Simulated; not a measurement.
# YGe2Rh2, PBE: a self-consistent calculation at fixed positions

Program: an electronic-structure code (development build), plane waves with its own PAW datasets. The cell is strained, with displaced atoms. It was generated, and needn't be a real material.

## Input

Lengths are in Å, energies in eV and positions fractional. Keys for the starting density, mixing and convergence are left out.

```yaml
crystal:
  lattice:
    - [0.0049, 4.176749, 0.053071]
    - [4.190768, 0.0049, 0.088314]
    - [1.987985, 2.024813, -5.102145]
  atoms:
    - { symbol: "Y", position: [0.063392, 0.005318, 0.985936] }
    - { symbol: Ge, position: [0.297081, 0.345215, 0.269122] }
    - { symbol: Ge, position: [0.626193, 0.646562, 0.753691] }
    - { symbol: Rh, position: [0.735215, 0.251261, 0.493361] }
    - { symbol: Rh, position: [0.241547, 0.77107, 0.495134] }
kpoints:
  mp_grid: { grid: [5, 5, 4], shift: [0.5, 0.5, 0.5] }
magnetization:
  spin_polarized: false
scf:
  occupations: { method: fermi_dirac, width: 0.0448 }
  lower_state_search: "off"
hamiltonian:
  pseudopotentials: { kind: paw }
  xc: pbe
basis:
  ecutwfc: 420
```

## Result

- Free energy: -25248.1235 eV per cell, -5049.6247 eV per atom (its zero depends on the PAW datasets)
- Energy extrapolated to zero smearing: -25248.1131 eV per cell
- Valence electrons: 73
- k-points at the start of the run: 50
- Spin: not polarised

Electrons near each atom are the smooth valence density's integral over a sphere (radii in Å: Y 1.40, Ge 1.40, Rh 1.40). The spheres may overlap, only waves up to 11 Å⁻¹ are summed, and the values aren't ionic charges.

| Atom | Electrons |
|---|---|
| Y 1 | 8.81 |
| Ge 2 | 13.58 |
| Ge 3 | 13.30 |
| Rh 4 | 16.53 |
| Rh 5 | 16.49 |

Long-wave Fourier components of the smooth valence density, as its integral over the cell times exp(-iG·r), in electrons:

| h k l | d, Å | Re | Im |
|---|---|---|---|
| 0 0 1 | 5.168 | -21.8 | -0.24 |
| 0 1 0 | 3.940 | -4.49 | -0.66 |
| 1 0 0 | 3.906 | -5.22 | -5.38 |
| 1 0 1 | 3.838 | -11.0 | -5.08 |
| 0 1 1 | 3.826 | -12.2 | 1.21 |
| 1 1 1 | 2.959 | 1.24 | 0.95 |
| 1 -1 0 | 2.955 | 2.43 | -0.77 |
| 0 1 -1 | 2.718 | 18.7 | 1.05 |
| 1 0 -1 | 2.691 | 19.5 | 2.77 |
| 1 0 2 | 2.625 | 14.2 | -0.03 |
| 1 1 0 | 2.623 | 15.9 | -3.70 |
| 0 1 2 | 2.607 | 17.3 | -0.74 |
| 0 0 2 | 2.584 | 5.23 | 4.62 |
| 1 -1 1 | 2.578 | 23.0 | 2.22 |

This state isn't known to be the ground state.
